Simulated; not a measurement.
# Sn4Pt4Ga4, r2SCAN: a self-consistent calculation at fixed positions

Program: an electronic-structure code (development build), plane waves with its own PAW datasets. The cell is a known structure type with other elements put in, then strained and with its atoms displaced. It was generated, and needn't be a real material.

## Input

Lengths are in Å, energies in eV and positions fractional. Keys for the starting density, mixing and convergence are left out.

```yaml
crystal:
  lattice:
    - [6.902462, 0.037176, 0.027498]
    - [0.023158, 4.254263, -0.062856]
    - [0.029612, -0.108663, 7.384509]
  atoms:
    - { symbol: Sn, position: [0.300335, 0.226471, 0.401973] }
    - { symbol: Sn, position: [0.229377, 0.752289, 0.927963] }
    - { symbol: Sn, position: [0.817782, 0.264082, 0.108698] }
    - { symbol: Sn, position: [0.659955, 0.71557, 0.59691] }
    - { symbol: Pt, position: [0.1204, 0.251784, 0.12716] }
    - { symbol: Pt, position: [0.300944, 0.804742, 0.584188] }
    - { symbol: Pt, position: [0.765788, 0.092051, 0.393461] }
    - { symbol: Pt, position: [0.772755, 0.733712, 0.925913] }
    - { symbol: Ga, position: [0.999634, 0.275203, 0.732563] }
    - { symbol: Ga, position: [0.536321, 0.790853, 0.1697] }
    - { symbol: Ga, position: [0.459126, 0.29131, 0.814193] }
    - { symbol: Ga, position: [0.045417, 0.688852, 0.266068] }
kpoints:
  mp_grid: { grid: [3, 4, 3], shift: [0.5, 0.5, 0.5] }
magnetization:
  spin_polarized: false
scf:
  occupations: { method: methfessel_paxton, width: 0.0396 }
  lower_state_search: "off"
hamiltonian:
  pseudopotentials: { kind: paw }
  xc: r2scan
basis:
  ecutwfc: 500
```

## Result

- Free energy: -89456.4849 eV per cell, -7454.7071 eV per atom (its zero depends on the PAW datasets)
- Energy extrapolated to zero smearing: -89456.4849 eV per cell
- Valence electrons: 180
- k-points at the start of the run: 18
- Spin: not polarised

Electrons near each atom are the smooth valence density's integral over a sphere (radii in Å: Sn 1.40, Pt 1.40, Ga 1.40). The spheres may overlap, only waves up to 11 Å⁻¹ are summed, and the values aren't ionic charges.

| Atom | Electrons |
|---|---|
| Sn 1 | 12.72 |
| Sn 2 | 12.50 |
| Sn 3 | 13.50 |
| Sn 4 | 12.62 |
| Pt 5 | 18.02 |
| Pt 6 | 17.41 |
| Pt 7 | 17.45 |
| Pt 8 | 17.35 |
| Ga 9 | 11.83 |
| Ga 10 | 12.13 |
| Ga 11 | 11.96 |
| Ga 12 | 12.58 |

Long-wave Fourier components of the smooth valence density, as its integral over the cell times exp(-iG·r), in electrons:

| h k l | d, Å | Re | Im |
|---|---|---|---|
| 0 0 1 | 7.382 | 7.53 | -8.29 |
| 1 0 0 | 6.902 | 7.06 | -0.23 |
| 1 0 1 | 5.062 | 17.0 | -7.88 |
| 1 0 -1 | 5.021 | 9.36 | 19.7 |
| 0 1 0 | 4.253 | 7.65 | 4.76 |
| 0 1 -1 | 3.733 | -2.91 | 8.65 |
| 0 0 2 | 3.691 | -1.05 | -4.43 |
| 0 1 1 | 3.639 | -22.2 | -8.90 |
| 1 1 0 | 3.639 | -9.09 | -14.0 |
| 1 -1 0 | 3.603 | -1.70 | 21.3 |
| 2 0 0 | 3.451 | -23.7 | -2.09 |
| 1 1 -1 | 3.291 | -13.0 | -9.76 |
| 1 -1 1 | 3.276 | 17.1 | 5.89 |
| 1 0 2 | 3.266 | -13.9 | 0.81 |

This state isn't known to be the ground state.
